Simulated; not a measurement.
# MnAl17N18, PBE +U: a self-consistent calculation at fixed positions

Program: an electronic-structure code (development build), plane waves with its own PAW datasets. The cell is a crystal's, with a point defect. It was generated, and needn't be a real material.

## Input

Lengths are in Å, energies in eV and positions fractional. Keys for the starting density, mixing and convergence are left out.

```yaml
crystal:
  lattice:
    - [9.29543437, 0.0, 0.0]
    - [-4.64771719, 8.05008231, 0.0]
    - [0.0, 0.0, 5.00404217]
  atoms:
    - { symbol: Mn, position: [0.111111111, 0.888888889, 0.0], spin: -4.0 }
    - { symbol: Al, position: [0.111111111, 0.222222222, 0.0], spin: 0.6 }
    - { symbol: Al, position: [0.111111111, 0.555555556, 0.0], spin: 0.6 }
    - { symbol: Al, position: [0.444444444, 0.888888889, 0.0], spin: 0.6 }
    - { symbol: Al, position: [0.444444444, 0.222222222, 0.0], spin: 0.6 }
    - { symbol: Al, position: [0.444444444, 0.555555556, 0.0], spin: 0.6 }
    - { symbol: Al, position: [0.777777778, 0.888888889, 0.0], spin: 0.6 }
    - { symbol: Al, position: [0.777777778, 0.222222222, 0.0], spin: 0.6 }
    - { symbol: Al, position: [0.777777778, 0.555555556, 0.0], spin: 0.6 }
    - { symbol: Al, position: [0.222222222, 0.777777778, 0.5], spin: 0.6 }
    - { symbol: Al, position: [0.222222222, 0.111111111, 0.5], spin: 0.6 }
    - { symbol: Al, position: [0.222222222, 0.444444444, 0.5], spin: 0.6 }
    - { symbol: Al, position: [0.555555556, 0.777777778, 0.5], spin: 0.6 }
    - { symbol: Al, position: [0.555555556, 0.111111111, 0.5], spin: 0.6 }
    - { symbol: Al, position: [0.555555556, 0.444444444, 0.5], spin: 0.6 }
    - { symbol: Al, position: [0.888888889, 0.777777778, 0.5], spin: 0.6 }
    - { symbol: Al, position: [0.888888889, 0.111111111, 0.5], spin: 0.6 }
    - { symbol: Al, position: [0.888888889, 0.444444444, 0.5], spin: 0.6 }
    - { symbol: "N", position: [0.111111111, 0.888888889, 0.379], spin: 0.6 }
    - { symbol: "N", position: [0.111111111, 0.222222222, 0.379], spin: 0.6 }
    - { symbol: "N", position: [0.111111111, 0.555555556, 0.379], spin: 0.6 }
    - { symbol: "N", position: [0.444444444, 0.888888889, 0.379], spin: 0.6 }
    - { symbol: "N", position: [0.444444444, 0.222222222, 0.379], spin: 0.6 }
    - { symbol: "N", position: [0.444444444, 0.555555556, 0.379], spin: 0.6 }
    - { symbol: "N", position: [0.777777778, 0.888888889, 0.379], spin: 0.6 }
    - { symbol: "N", position: [0.777777778, 0.222222222, 0.379], spin: 0.6 }
    - { symbol: "N", position: [0.777777778, 0.555555556, 0.379], spin: 0.6 }
    - { symbol: "N", position: [0.222222222, 0.777777778, 0.879], spin: 0.6 }
    - { symbol: "N", position: [0.222222222, 0.111111111, 0.879], spin: 0.6 }
    - { symbol: "N", position: [0.222222222, 0.444444444, 0.879], spin: 0.6 }
    - { symbol: "N", position: [0.555555556, 0.777777778, 0.879], spin: 0.6 }
    - { symbol: "N", position: [0.555555556, 0.111111111, 0.879], spin: 0.6 }
    - { symbol: "N", position: [0.555555556, 0.444444444, 0.879], spin: 0.6 }
    - { symbol: "N", position: [0.888888889, 0.777777778, 0.879], spin: 0.6 }
    - { symbol: "N", position: [0.888888889, 0.111111111, 0.879], spin: 0.6 }
    - { symbol: "N", position: [0.888888889, 0.444444444, 0.879], spin: 0.6 }
kpoints:
  mp_grid: { grid: [3, 3, 4], shift: [0.0, 0.0, 0.5] }
magnetization:
  spin_polarized: true
scf:
  occupations: { method: fermi_dirac, width: 0.0623 }
  lower_state_search: "off"
hamiltonian:
  pseudopotentials: { kind: paw }
  xc: pbe
  hubbard:
    projectors: all-electron-ortho-atomic
    sites: [{ species: Mn, l: d, u_eff: 4.54 }]
basis:
  ecutwfc: 420
```

## Result

- Free energy: -19991.5377 eV per cell, -555.3205 eV per atom (its zero depends on the PAW datasets)
- Valence electrons: 156
- Spin: collinear
- Total spin moment of the cell: about -4.0 μB

Electrons near each atom are the smooth valence density's integral over a sphere (radii in Å: Mn 1.40, Al 1.40, N 1.02). The spheres may overlap, only waves up to 11 Å⁻¹ are summed, and the values aren't ionic charges. The spin moments are the program's own, from other spheres that don't overlap.

| Atom | Electrons | Spin moment, μB |
|---|---|---|
| Mn 1 | 15.45 | -3.28 |
| Al 2 | 3.46 | 0.00 |
| Al 3 | 3.46 | 0.00 |
| Al 4 | 3.46 | 0.00 |
| Al 5 | 3.46 | 0.00 |
| Al 6 | 3.46 | 0.00 |
| Al 7 | 3.46 | 0.00 |
| Al 8 | 3.46 | 0.00 |
| Al 9 | 3.46 | 0.00 |
| Al 10 | 3.46 | 0.00 |
| Al 11 | 3.46 | 0.00 |
| Al 12 | 3.46 | 0.00 |
| Al 13 | 3.46 | 0.00 |
| Al 14 | 3.46 | 0.00 |
| Al 15 | 3.46 | 0.00 |
| Al 16 | 3.46 | 0.00 |
| Al 17 | 3.46 | 0.00 |
| Al 18 | 3.46 | 0.00 |
| N 19 | 5.16 | 0.08 |
| N 20 | 5.18 | 0.00 |
| N 21 | 5.18 | 0.00 |
| N 22 | 5.18 | 0.00 |
| N 23 | 5.18 | 0.00 |
| N 24 | 5.18 | 0.00 |
| N 25 | 5.18 | 0.00 |
| N 26 | 5.18 | 0.00 |
| N 27 | 5.18 | 0.00 |
| N 28 | 5.18 | 0.03 |
| N 29 | 5.18 | 0.03 |
| N 30 | 5.18 | 0.00 |
| N 31 | 5.18 | 0.00 |
| N 32 | 5.18 | 0.00 |
| N 33 | 5.18 | 0.00 |
| N 34 | 5.18 | 0.03 |
| N 35 | 5.18 | 0.00 |
| N 36 | 5.18 | 0.00 |

Eigenvalues of the Hubbard occupation matrices (spin up; spin down):

- Mn 1 3d: 0.07 0.07 0.17 0.17 0.18; 0.75 0.92 0.92 0.99 0.99

Long-wave Fourier components of the smooth valence density, as its integral over the cell times exp(-iG·r), in electrons:

| h k l | d, Å | Re | Im |
|---|---|---|---|
| 1 0 0 | 8.050 | 8.93 | -7.49 |
| 1 -1 0 | 8.050 | 2.03 | -11.5 |
| 0 1 0 | 8.050 | 8.93 | 7.49 |
| 0 0 1 | 5.004 | 11.2 | 0.01 |
| 1 -2 0 | 4.648 | -5.50 | -9.53 |
| 2 -1 0 | 4.648 | -5.50 | -9.53 |
| 1 1 0 | 4.648 | 11.0 | 0.00 |
| 1 0 1 | 4.250 | 8.33 | -6.99 |
| 1 0 -1 | 4.250 | 8.33 | -6.99 |
| 1 -1 1 | 4.250 | 1.89 | -10.7 |
| 1 -1 -1 | 4.250 | 1.89 | -10.7 |
| 0 1 1 | 4.250 | 8.33 | 6.99 |
| 0 1 -1 | 4.250 | 8.33 | 6.99 |
| 2 0 0 | 4.025 | 1.87 | -10.5 |

This state isn't known to be the ground state.
